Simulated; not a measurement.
# In2Te4K2, PBE: a self-consistent calculation at fixed positions

Program: an electronic-structure code (development build), plane waves with its own PAW datasets. The cell matches entry 7222840 of the Crystallography Open Database, at 1.009 times its volume per atom.

## Input

Lengths are in Å, energies in eV and positions fractional. Keys for the starting density, mixing and convergence are left out.

```yaml
crystal:
  lattice:
    - [-4.27238, 4.27238, 3.705738]
    - [4.27238, -4.27238, 3.705738]
    - [4.27238, 4.27238, -3.705738]
  atoms:
    - { symbol: In, position: [0.75, 0.25, 0.5] }
    - { symbol: In, position: [0.25, 0.75, 0.5] }
    - { symbol: Te, position: [0.677, 0.177, 0.854] }
    - { symbol: Te, position: [0.177, 0.323, 0.5] }
    - { symbol: Te, position: [0.323, 0.823, 0.146] }
    - { symbol: Te, position: [0.823, 0.677, 0.5] }
    - { symbol: K, position: [0.25, 0.25, 0.0] }
    - { symbol: K, position: [0.75, 0.75, 0.0] }
kpoints:
  mp_grid: { grid: [3, 3, 3], shift: [0.5, 0.5, 0.5] }
magnetization:
  spin_polarized: false
scf:
  occupations: { method: fermi_dirac }
  lower_state_search: "off"
hamiltonian:
  pseudopotentials: { kind: paw }
  xc: pbe
basis:
  ecutwfc: 420
```

## Result

- Free energy: -42196.6822 eV per cell, -5274.5853 eV per atom (its zero depends on the PAW datasets)
- Energy extrapolated to zero smearing: -42196.6817 eV per cell
- Valence electrons: 108
- k-points at the start of the run: 6
- Spin: not polarised

Electrons near each atom are the smooth valence density's integral over a sphere (radii in Å: In 1.40, Te 1.40, K 1.40). The spheres may overlap, only waves up to 11 Å⁻¹ are summed, and the values aren't ionic charges.

| Atom | Electrons |
|---|---|
| In 1 | 11.43 |
| In 2 | 11.43 |
| Te 3 | 14.14 |
| Te 4 | 14.14 |
| Te 5 | 14.14 |
| Te 6 | 14.14 |
| K 7 | 7.83 |
| K 8 | 7.83 |

Long-wave Fourier components of the smooth valence density, as its integral over the cell times exp(-iG·r), in electrons:

| h k l | d, Å | Re | Im |
|---|---|---|---|
| 0 0 1 | 6.042 | -17.9 | 0.00 |
| 1 -1 0 | 6.042 | -17.9 | 0.00 |
| 1 -1 1 | 4.272 | 2.80 | 0.00 |
| 1 -1 -1 | 4.272 | 2.80 | 0.00 |
| 1 1 -1 | 3.706 | 15.1 | 0.00 |
| 0 1 1 | 3.397 | 29.7 | 0.00 |
| 0 1 -2 | 3.397 | -29.7 | 0.00 |
| 1 0 1 | 3.397 | -29.7 | 0.00 |
| 1 0 -2 | 3.397 | 29.7 | 0.00 |
| 1 -2 0 | 3.397 | -29.7 | 0.00 |
| 1 -2 1 | 3.397 | 29.7 | 0.00 |
| 2 -1 0 | 3.397 | 29.7 | 0.00 |
| 2 -1 -1 | 3.397 | -29.7 | 0.00 |
| 0 2 -1 | 3.159 | -2.53 | 0.00 |

This state isn't known to be the ground state.
